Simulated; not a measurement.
# C2NH7, a composed functional: a self-consistent calculation at fixed positions

Program: an electronic-structure code (development build), plane waves with its own PAW datasets. The system is an isolated atom, molecule or cluster in a periodic box.

## Input

Lengths are in Å, energies in eV and positions fractional. Keys for the starting density, mixing and convergence are left out.

```yaml
crystal:
  lattice:
    - [13.322166, 0.0, 0.0]
    - [0.0, 13.447288, 0.0]
    - [0.0, 0.0, 13.824448]
  atoms:
    - { symbol: C, position: [0.541899534, 0.51479445, 0.425392122] }
    - { symbol: C, position: [0.480638514, 0.469421578, 0.519728507] }
    - { symbol: "N", position: [0.470609295, 0.540204896, 0.594970605] }
    - { symbol: H, position: [0.567673738, 0.458919404, 0.387970374] }
    - { symbol: H, position: [0.502189573, 0.568163987, 0.397765025] }
    - { symbol: H, position: [0.597402101, 0.556678907, 0.466595158] }
    - { symbol: H, position: [0.51347221, 0.398851878, 0.530342321] }
    - { symbol: H, position: [0.402597899, 0.441215603, 0.487098623] }
    - { symbol: H, position: [0.538781528, 0.560248253, 0.612029626] }
    - { symbol: H, position: [0.436595099, 0.601148122, 0.562573906] }
kpoints:
  mp_grid: { grid: [1, 1, 1], shift: [0.0, 0.0, 0.0] }
magnetization:
  spin_polarized: false
scf:
  occupations: { method: fermi_dirac, width: 0.0132 }
  lower_state_search: "off"
hamiltonian:
  pseudopotentials: { kind: paw }
  xc: { exchange: r2scan, correlation: pbe }
basis:
  ecutwfc: 500
```

## Result

- Free energy: -1001.0509 eV per cell, -100.1051 eV per atom (its zero depends on the PAW datasets)
- Energy extrapolated to zero smearing: -1001.0509 eV per cell
- Valence electrons: 20
- k-points at the start of the run: 1
- Spin: not polarised

Electrons near each atom are the smooth valence density's integral over a sphere (radii in Å: C 1.06, N 1.02, H 0.66). The spheres may overlap, only waves up to 11 Å⁻¹ are summed, and the values aren't ionic charges.

| Atom | Electrons |
|---|---|
| C 1 | 4.79 |
| C 2 | 4.63 |
| N 3 | 5.58 |
| H 4 | 1.04 |
| H 5 | 1.05 |
| H 6 | 0.89 |
| H 7 | 0.94 |
| H 8 | 0.79 |
| H 9 | 1.06 |
| H 10 | 0.94 |

Long-wave Fourier components of the smooth valence density, as its integral over the cell times exp(-iG·r), in electrons:

| h k l | d, Å | Re | Im |
|---|---|---|---|
| 0 0 1 | 13.824 | -17.4 | 1.23 |
| 0 1 0 | 13.447 | -18.6 | 1.30 |
| 1 0 0 | 13.322 | -18.7 | -0.07 |
| 0 1 1 | 9.639 | 15.6 | -1.95 |
| 0 1 -1 | 9.639 | 16.8 | 0.18 |
| 1 0 1 | 9.593 | 17.7 | -1.16 |
| 1 0 -1 | 9.593 | 14.9 | 1.38 |
| 1 1 0 | 9.464 | 17.4 | -1.21 |
| 1 -1 0 | 9.464 | 17.6 | 1.24 |
| 1 1 1 | 7.809 | -15.8 | 2.09 |
| 1 1 -1 | 7.809 | -14.3 | -0.55 |
| 1 -1 1 | 7.809 | -17.2 | 0.02 |
| 1 -1 -1 | 7.809 | -13.4 | -1.80 |
| 0 0 2 | 6.912 | 11.0 | -1.85 |

This state isn't known to be the ground state.
